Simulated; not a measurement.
# Ba2Ti2O6, PBE +U: a self-consistent calculation at fixed positions

Program: an electronic-structure code (development build), plane waves with its own PAW datasets. The cell matches entry 2100859 of the Crystallography Open Database, at 0.965 times its volume per atom.

## Input

Lengths are in Å, energies in eV and positions fractional. Keys for the starting density, mixing and convergence are left out.

```yaml
crystal:
  lattice:
    - [3.95248431, 3.95248431, 0.0]
    - [3.95248431, -3.95248431, 0.0]
    - [0.0, 0.0, 3.97046902]
  atoms:
    - { symbol: Ba, position: [0.0, 0.0, 0.0] }
    - { symbol: Ba, position: [0.5, 0.5, 0.0] }
    - { symbol: Ti, position: [0.0, 0.5, 0.49] }
    - { symbol: Ti, position: [0.5, 0.0, 0.49] }
    - { symbol: O, position: [0.0, 0.5, 0.019] }
    - { symbol: O, position: [0.5, 0.0, 0.019] }
    - { symbol: O, position: [0.25, 0.25, 0.517] }
    - { symbol: O, position: [0.75, 0.75, 0.517] }
    - { symbol: O, position: [0.25, 0.75, 0.517] }
    - { symbol: O, position: [0.75, 0.25, 0.517] }
kpoints:
  mp_grid: { grid: [3, 3, 5], shift: [0.5, 0.5, 0.0] }
magnetization:
  spin_polarized: true
scf:
  occupations: { method: fermi_dirac }
hamiltonian:
  pseudopotentials: { kind: paw }
  xc: pbe
  hubbard: { projectors: atomic, sites: [{ species: Ti, l: d, u_eff: 4.63 }] }
basis:
  ecutwfc: 420
```

## Result

- Free energy: -20308.4523 eV per cell, -2030.8452 eV per atom (its zero depends on the PAW datasets)
- Energy extrapolated to zero smearing: -20308.4523 eV per cell
- Valence electrons: 80
- k-points at the start of the run: 9
- Spin: collinear, with every site's spin moment under 0.01 μB

Electrons near each atom are the smooth valence density's integral over a sphere (radii in Å: Ba 1.40, Ti 1.40, O 0.95). The spheres may overlap, only waves up to 11 Å⁻¹ are summed, and the values aren't ionic charges.

| Atom | Electrons |
|---|---|
| Ba 1 | 7.48 |
| Ba 2 | 7.48 |
| Ti 3 | 11.86 |
| Ti 4 | 11.86 |
| O 5 | 5.75 |
| O 6 | 5.75 |
| O 7 | 5.74 |
| O 8 | 5.74 |
| O 9 | 5.74 |
| O 10 | 5.74 |

Long-wave Fourier components of the smooth valence density, as its integral over the cell times exp(-iG·r), in electrons:

| h k l | d, Å | Re | Im |
|---|---|---|---|
| 0 0 1 | 3.970 | -16.9 | -0.14 |
| 1 -1 0 | 3.953 | -16.9 | 0.00 |
| 1 1 0 | 3.953 | -16.9 | 0.00 |
| 1 -1 1 | 2.801 | 10.9 | 1.92 |
| 1 -1 -1 | 2.801 | 10.9 | -1.92 |
| 1 1 1 | 2.801 | 10.9 | 1.92 |
| 1 1 -1 | 2.801 | 10.9 | -1.92 |
| 0 2 0 | 2.795 | 10.8 | 0.00 |
| 2 0 0 | 2.795 | 10.8 | 0.00 |
| 0 2 1 | 2.285 | 13.8 | -3.14 |
| 0 2 -1 | 2.285 | 13.8 | 3.14 |
| 2 0 1 | 2.285 | 13.8 | -3.14 |
| 2 0 -1 | 2.285 | 13.8 | 3.14 |
| 0 0 2 | 1.985 | 28.8 | -2.87 |

This state isn't known to be the ground state.
